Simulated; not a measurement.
# Au6Y10, r2SCAN: a self-consistent calculation at fixed positions

Program: an electronic-structure code (development build), plane waves with its own PAW datasets. The cell is a known structure type with other elements put in, at an estimated volume. It was generated, and needn't be a real material.

## Input

Lengths are in Å, energies in eV and positions fractional. Keys for the starting density, mixing and convergence are left out.

```yaml
crystal:
  lattice:
    - [0.0, 0.0, 5.998892]
    - [5.7674, -5.7674, 2.999446]
    - [5.7674, 5.7674, -2.999446]
  atoms:
    - { symbol: Au, position: [0.6583, 0.5, 0.8166] }
    - { symbol: Au, position: [0.1583, 0.1834, 0.5] }
    - { symbol: Au, position: [0.3417, 0.5, 0.1834] }
    - { symbol: Au, position: [0.8417, 0.8166, 0.5] }
    - { symbol: Au, position: [0.25, 0.0, 0.0] }
    - { symbol: Au, position: [0.75, 0.0, 0.0] }
    - { symbol: "Y", position: [0.2184, 0.8661, 0.3029] }
    - { symbol: "Y", position: [0.0845, 0.6971, 0.8661] }
    - { symbol: "Y", position: [0.7816, 0.1339, 0.6971] }
    - { symbol: "Y", position: [0.9155, 0.3029, 0.1339] }
    - { symbol: "Y", position: [0.2816, 0.3029, 0.8661] }
    - { symbol: "Y", position: [0.4155, 0.8661, 0.6971] }
    - { symbol: "Y", position: [0.7184, 0.6971, 0.1339] }
    - { symbol: "Y", position: [0.5845, 0.1339, 0.3029] }
    - { symbol: "Y", position: [0.75, 0.5, 0.5] }
    - { symbol: "Y", position: [0.25, 0.5, 0.5] }
kpoints:
  mp_grid: { grid: [4, 3, 3], shift: [0.0, 0.5, 0.5] }
magnetization:
  spin_polarized: false
scf:
  occupations: { method: methfessel_paxton, width: 0.0246 }
  lower_state_search: "off"
hamiltonian:
  pseudopotentials: { kind: paw }
  xc: r2scan
basis:
  ecutwfc: 500
```

## Result

- Free energy: -117588.7556 eV per cell, -7349.2972 eV per atom (its zero depends on the PAW datasets)
- Energy extrapolated to zero smearing: -117588.7555 eV per cell
- Valence electrons: 224
- k-points at the start of the run: 14
- Spin: not polarised

Electrons near each atom are the smooth valence density's integral over a sphere (radii in Å: Au 1.40, Y 1.40). The spheres may overlap, only waves up to 11 Å⁻¹ are summed, and the values aren't ionic charges.

| Atom | Electrons |
|---|---|
| Au 1 | 17.93 |
| Au 2 | 17.93 |
| Au 3 | 17.93 |
| Au 4 | 17.93 |
| Au 5 | 17.97 |
| Au 6 | 17.97 |
| Y 7 | 8.81 |
| Y 8 | 8.81 |
| Y 9 | 8.81 |
| Y 10 | 8.81 |
| Y 11 | 8.81 |
| Y 12 | 8.81 |
| Y 13 | 8.81 |
| Y 14 | 8.81 |
| Y 15 | 8.99 |
| Y 16 | 8.99 |

Long-wave Fourier components of the smooth valence density, as its integral over the cell times exp(-iG·r), in electrons:

| h k l | d, Å | Re | Im |
|---|---|---|---|
| 0 0 1 | 8.156 | 8.15 | 0.00 |
| 0 1 0 | 8.156 | 8.15 | 0.00 |
| 0 1 1 | 5.767 | 8.57 | 0.00 |
| 0 1 -1 | 5.767 | 8.57 | 0.00 |
| 0 0 2 | 4.078 | 27.6 | 0.00 |
| 0 2 0 | 4.078 | 27.6 | 0.00 |
| 1 0 1 | 3.911 | -25.8 | 0.00 |
| 1 0 -2 | 3.911 | 25.8 | 0.00 |
| 1 1 1 | 3.911 | 25.8 | 0.00 |
| 1 1 -2 | 3.911 | -25.8 | 0.00 |
| 1 2 0 | 3.911 | -25.8 | 0.00 |
| 1 2 -1 | 3.911 | 25.8 | 0.00 |
| 1 -1 0 | 3.911 | 25.8 | 0.00 |
| 1 -1 -1 | 3.911 | -25.8 | 0.00 |

This state isn't known to be the ground state.
